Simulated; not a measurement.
# Co4O4, r2SCAN: a self-consistent calculation at fixed positions

Program: an electronic-structure code (development build), plane waves with its own PAW datasets. The cell is a known structure type with other elements put in, at an estimated volume. It was generated, and needn't be a real material.

## Input

Lengths are in Å, energies in eV and positions fractional. Keys for the starting density, mixing and convergence are left out.

```yaml
crystal:
  lattice:
    - [4.408388, 0.0, 0.0]
    - [0.0, 4.893622, 0.0]
    - [0.0, 0.0, 2.909318]
  atoms:
    - { symbol: Co, position: [0.002, 0.2003, 0.25] }
    - { symbol: Co, position: [0.998, 0.7997, 0.75] }
    - { symbol: Co, position: [0.498, 0.7003, 0.75] }
    - { symbol: Co, position: [0.502, 0.2997, 0.25] }
    - { symbol: O, position: [0.1996, 0.5867, 0.2506] }
    - { symbol: O, position: [0.8004, 0.4133, 0.7506] }
    - { symbol: O, position: [0.3004, 0.0867, 0.7506] }
    - { symbol: O, position: [0.6996, 0.9133, 0.2506] }
kpoints:
  mp_grid: { grid: [4, 4, 6], shift: [0.5, 0.0, 0.5] }
magnetization:
  spin_polarized: false
scf:
  occupations: { method: fermi_dirac }
  lower_state_search: "off"
hamiltonian:
  pseudopotentials: { kind: paw }
  xc: r2scan
basis:
  ecutwfc: 500
```

## Result

- Free energy: -22791.9606 eV per cell, -2848.9951 eV per atom (its zero depends on the PAW datasets)
- Energy extrapolated to zero smearing: -22791.8016 eV per cell
- Valence electrons: 92
- k-points at the start of the run: 18
- Spin: not polarised

Electrons near each atom are the smooth valence density's integral over a sphere (radii in Å: Co 1.39, O 0.95). The spheres may overlap, only waves up to 11 Å⁻¹ are summed, and the values aren't ionic charges.

| Atom | Electrons |
|---|---|
| Co 1 | 17.72 |
| Co 2 | 17.72 |
| Co 3 | 17.72 |
| Co 4 | 17.72 |
| O 5 | 5.77 |
| O 6 | 5.77 |
| O 7 | 5.77 |
| O 8 | 5.77 |

Long-wave Fourier components of the smooth valence density, as its integral over the cell times exp(-iG·r), in electrons:

| h k l | d, Å | Re | Im |
|---|---|---|---|
| 1 1 0 | 3.275 | 11.2 | 0.00 |
| 1 -1 0 | 3.275 | 11.2 | 0.00 |
| 0 1 1 | 2.501 | -35.3 | -0.03 |
| 0 1 -1 | 2.501 | 35.3 | -0.03 |
| 0 2 0 | 2.447 | -29.4 | 0.00 |
| 2 0 0 | 2.204 | 30.8 | 0.00 |
| 1 1 1 | 2.175 | 10.7 | -0.04 |
| 1 1 -1 | 2.175 | -10.7 | -0.04 |
| 1 -1 1 | 2.175 | 10.7 | -0.04 |
| 1 -1 -1 | 2.175 | -10.7 | -0.04 |
| 1 2 0 | 2.139 | -11.3 | 0.00 |
| 1 -2 0 | 2.139 | 11.3 | 0.00 |
| 2 1 0 | 2.010 | 2.81 | 0.00 |
| 2 -1 0 | 2.010 | -2.81 | 0.00 |

This state isn't known to be the ground state.
